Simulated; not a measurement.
# Ge6ZrCo6, RPBE: a self-consistent calculation at fixed positions

Program: an electronic-structure code (development build), plane waves with its own PAW datasets. The cell is strained, with displaced atoms. It was generated, and needn't be a real material.

## Input

Lengths are in Å, energies in eV and positions fractional. Keys for the starting density, mixing and convergence are left out.

```yaml
crystal:
  lattice:
    - [2.581843, 4.348309, -0.04884]
    - [-2.499048, 4.300507, -0.047157]
    - [-0.002597, -0.085508, 7.983742]
  atoms:
    - { symbol: Ge, position: [0.326563, 0.339618, 0.025128] }
    - { symbol: Ge, position: [0.666635, 0.647008, 0.986843] }
    - { symbol: Ge, position: [0.968155, 0.037223, 0.343668] }
    - { symbol: Ge, position: [0.988542, 0.00214, 0.650471] }
    - { symbol: Zr, position: [0.966177, 0.037367, 0.988913] }
    - { symbol: Co, position: [0.477138, 0.523914, 0.267297] }
    - { symbol: Co, position: [0.512451, 0.974787, 0.24583] }
    - { symbol: Co, position: [0.011636, 0.517991, 0.243435] }
    - { symbol: Co, position: [0.974887, 0.500883, 0.740874] }
    - { symbol: Co, position: [0.507373, 0.9791, 0.749959] }
    - { symbol: Co, position: [0.485901, 0.494346, 0.742564] }
    - { symbol: Ge, position: [0.348611, 0.336707, 0.513806] }
    - { symbol: Ge, position: [0.689219, 0.627862, 0.509285] }
kpoints:
  mp_grid: { grid: [4, 4, 3], shift: [0.5, 0.0, 0.0] }
magnetization:
  spin_polarized: false
scf:
  occupations: { method: fermi_dirac }
  lower_state_search: "off"
hamiltonian:
  pseudopotentials: { kind: paw }
  xc: rpbe
basis:
  ecutwfc: 420
```

## Result

- Free energy: -60783.3138 eV per cell, -4675.6395 eV per atom (its zero depends on the PAW datasets)
- Energy extrapolated to zero smearing: -60783.1559 eV per cell
- Valence electrons: 198
- k-points at the start of the run: 24
- Spin: not polarised

Electrons near each atom are the smooth valence density's integral over a sphere (radii in Å: Ge 1.40, Zr 1.40, Co 1.39). The spheres may overlap, only waves up to 11 Å⁻¹ are summed, and the values aren't ionic charges.

| Atom | Electrons |
|---|---|
| Ge 1 | 13.34 |
| Ge 2 | 13.39 |
| Ge 3 | 13.13 |
| Ge 4 | 13.20 |
| Zr 5 | 10.06 |
| Co 6 | 17.14 |
| Co 7 | 16.99 |
| Co 8 | 17.10 |
| Co 9 | 17.18 |
| Co 10 | 17.06 |
| Co 11 | 17.25 |
| Ge 12 | 13.31 |
| Ge 13 | 13.36 |

Long-wave Fourier components of the smooth valence density, as its integral over the cell times exp(-iG·r), in electrons:

| h k l | d, Å | Re | Im |
|---|---|---|---|
| 0 0 1 | 7.982 | -6.79 | 1.47 |
| 1 0 0 | 4.417 | -20.4 | 5.64 |
| 0 1 0 | 4.344 | -25.5 | 0.78 |
| 1 1 0 | 4.323 | -17.1 | -0.70 |
| 0 0 2 | 3.991 | -41.5 | -5.87 |
| 1 0 -1 | 3.884 | 1.26 | -0.95 |
| 1 0 1 | 3.846 | -8.07 | -1.63 |
| 1 1 -1 | 3.837 | -12.4 | -1.02 |
| 0 1 -1 | 3.833 | -2.13 | 0.89 |
| 0 1 1 | 3.799 | -0.56 | 0.35 |
| 1 1 1 | 3.767 | -3.97 | -0.90 |
| 1 0 -2 | 2.978 | 11.0 | 2.75 |
| 1 1 -2 | 2.965 | 2.65 | -8.16 |
| 0 1 -2 | 2.955 | 4.09 | -11.3 |

This state isn't known to be the ground state.
